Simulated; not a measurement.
# Cu2SeBr6Sb2Ni2Sm, a composed functional: a self-consistent calculation at fixed positions

Program: an electronic-structure code (development build), plane waves with its own PAW datasets. The cell is a stack of two films. It was generated, and needn't be a real material.

## Input

Lengths are in Å, energies in eV and positions fractional. Keys for the starting density, mixing and convergence are left out.

```yaml
crystal:
  lattice:
    - [6.409576, -0.012834, -0.040729]
    - [-3.053326, -5.493952, -0.023207]
    - [-0.063054, 0.075269, 9.699608]
  atoms:
    - { symbol: Cu, position: [0.819076, 0.569046, 0.511983] }
    - { symbol: Cu, position: [0.131036, 0.260114, 0.173564] }
    - { symbol: Se, position: [0.511367, 0.959678, 0.334523] }
    - { symbol: Br, position: [0.366082, 0.110374, 0.533732] }
    - { symbol: Br, position: [0.626259, 0.277214, 0.191657] }
    - { symbol: Br, position: [0.615786, 0.706939, 0.177177] }
    - { symbol: Br, position: [0.380038, 0.689738, 0.512409] }
    - { symbol: Br, position: [0.818234, 0.100007, 0.494172] }
    - { symbol: Br, position: [0.110906, 0.768683, 0.169263] }
    - { symbol: Sb, position: [0.883774, 0.891432, 0.868041] }
    - { symbol: Sb, position: [0.70122, 0.176056, 0.882726] }
    - { symbol: Ni, position: [0.750155, 0.49501, 0.751693] }
    - { symbol: Ni, position: [0.226465, 0.004855, 0.756088] }
    - { symbol: Sm, position: [0.237663, 0.480947, 0.871331] }
kpoints:
  mp_grid: { grid: [3, 4, 2], shift: [0.5, 0.0, 0.5] }
magnetization:
  spin_polarized: false
scf:
  occupations: { method: fermi_dirac, width: 0.0374 }
  lower_state_search: "off"
hamiltonian:
  pseudopotentials: { kind: paw }
  xc: { exchange: rpw86, correlation: lyp }
basis:
  ecutwfc: 420
```

## Result

- Free energy: -68799.9956 eV per cell, -4914.2854 eV per atom (its zero depends on the PAW datasets)
- Energy extrapolated to zero smearing: -68799.9682 eV per cell
- Valence electrons: 178
- k-points at the start of the run: 12
- Spin: not polarised

Electrons near each atom are the smooth valence density's integral over a sphere (radii in Å: Cu 1.40, Se 1.40, Br 1.40, Sb 1.40, Ni 1.38, Sm 1.40). The spheres may overlap, only waves up to 11 Å⁻¹ are summed, and the values aren't ionic charges.

| Atom | Electrons |
|---|---|
| Cu 1 | 18.07 |
| Cu 2 | 18.00 |
| Se 3 | 15.41 |
| Br 4 | 6.23 |
| Br 5 | 6.26 |
| Br 6 | 6.12 |
| Br 7 | 6.28 |
| Br 8 | 6.19 |
| Br 9 | 6.08 |
| Sb 10 | 13.39 |
| Sb 11 | 13.35 |
| Ni 12 | 17.71 |
| Ni 13 | 17.70 |
| Sm 14 | 13.61 |

Long-wave Fourier components of the smooth valence density, as its integral over the cell times exp(-iG·r), in electrons:

| h k l | d, Å | Re | Im |
|---|---|---|---|
| 0 0 1 | 9.698 | 2.54 | 21.6 |
| 1 0 0 | 5.608 | 5.44 | 12.8 |
| 0 1 0 | 5.500 | 3.92 | -8.75 |
| 1 -1 0 | 5.466 | -2.85 | -18.7 |
| 1 0 -1 | 4.895 | 24.7 | -24.1 |
| 0 0 2 | 4.849 | -26.8 | 18.6 |
| 0 1 -1 | 4.816 | 9.00 | -8.67 |
| 1 0 1 | 4.816 | 1.02 | -1.69 |
| 1 -1 -1 | 4.768 | -19.2 | 17.4 |
| 1 -1 1 | 4.756 | 47.0 | 28.0 |
| 0 1 1 | 4.752 | -0.36 | -23.8 |
| 1 0 -2 | 3.703 | 15.4 | 28.2 |
| 0 1 -2 | 3.665 | -6.68 | -5.26 |
| 1 0 2 | 3.634 | -12.0 | 5.31 |

This state isn't known to be the ground state.
